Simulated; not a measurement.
# Pb2CoTbF6, r2SCAN: a self-consistent calculation at fixed positions

Program: an electronic-structure code (development build), plane waves with its own PAW datasets. The cell is a known structure type with other elements put in, at an estimated volume. It was generated, and needn't be a real material.

## Input

Lengths are in Å, energies in eV and positions fractional. Keys for the starting density, mixing and convergence are left out.

```yaml
crystal:
  lattice:
    - [-2.8797101, 2.8797101, 4.07130211]
    - [2.8797101, -2.8797101, 4.07130211]
    - [2.8797101, 2.8797101, -4.07130211]
  atoms:
    - { symbol: Pb, position: [0.25, 0.75, 0.5] }
    - { symbol: Pb, position: [0.75, 0.25, 0.5] }
    - { symbol: Co, position: [0.0, 0.0, 0.0] }
    - { symbol: Tb, position: [0.5, 0.5, 0.0] }
    - { symbol: F, position: [0.26145, 0.26145, 0.5229] }
    - { symbol: F, position: [0.26145, 0.73855, 0.0] }
    - { symbol: F, position: [0.73855, 0.73855, 0.4771] }
    - { symbol: F, position: [0.73855, 0.26145, 0.0] }
    - { symbol: F, position: [0.2596, 0.2596, 0.0] }
    - { symbol: F, position: [0.7404, 0.7404, 0.0] }
kpoints:
  mp_grid: { grid: [4, 4, 5], shift: [0.5, 0.5, 0.5] }
magnetization:
  spin_polarized: false
scf:
  occupations: { method: fermi_dirac, width: 0.0566 }
  lower_state_search: standard
hamiltonian:
  pseudopotentials: { kind: paw }
  xc: r2scan
basis:
  ecutwfc: 500
```

## Result

- Free energy: -43782.3222 eV per cell, -4378.2322 eV per atom (its zero depends on the PAW datasets)
- Energy extrapolated to zero smearing: -43782.2440 eV per cell
- Valence electrons: 106
- k-points at the start of the run: 40 (the crystal's symmetry wasn't imposed)
- Spin: not polarised

Electrons near each atom are the smooth valence density's integral over a sphere (radii in Å: Pb 1.40, Co 1.39, Tb 1.40, F 0.96). The spheres may overlap, only waves up to 11 Å⁻¹ are summed, and the values aren't ionic charges.

| Atom | Electrons |
|---|---|
| Pb 1 | 11.87 |
| Pb 2 | 11.87 |
| Co 3 | 16.41 |
| Tb 4 | 18.30 |
| F 5 | 6.83 |
| F 6 | 6.83 |
| F 7 | 6.83 |
| F 8 | 6.83 |
| F 9 | 6.82 |
| F 10 | 6.82 |

Long-wave Fourier components of the smooth valence density, as its integral over the cell times exp(-iG·r), in electrons:

| h k l | d, Å | Re | Im |
|---|---|---|---|
| 0 1 -1 | 4.702 | -2.85 | 0.00 |
| 0 1 0 | 4.702 | -2.85 | 0.00 |
| 1 0 0 | 4.702 | -2.84 | 0.00 |
| 1 0 -1 | 4.702 | -2.85 | 0.00 |
| 0 0 1 | 4.072 | 21.6 | 0.00 |
| 1 -1 0 | 4.072 | 21.6 | 0.00 |
| 1 1 -1 | 4.071 | 21.6 | 0.00 |
| 1 -1 1 | 2.880 | 27.4 | 0.00 |
| 1 -1 -1 | 2.880 | 27.5 | 0.00 |
| 0 2 -1 | 2.879 | 27.4 | 0.00 |
| 1 1 -2 | 2.879 | 27.4 | 0.00 |
| 2 0 -1 | 2.879 | 27.4 | 0.00 |
| 1 1 0 | 2.879 | 27.4 | 0.00 |
| 0 1 -2 | 2.456 | 2.26 | 0.00 |

This state isn't known to be the ground state.
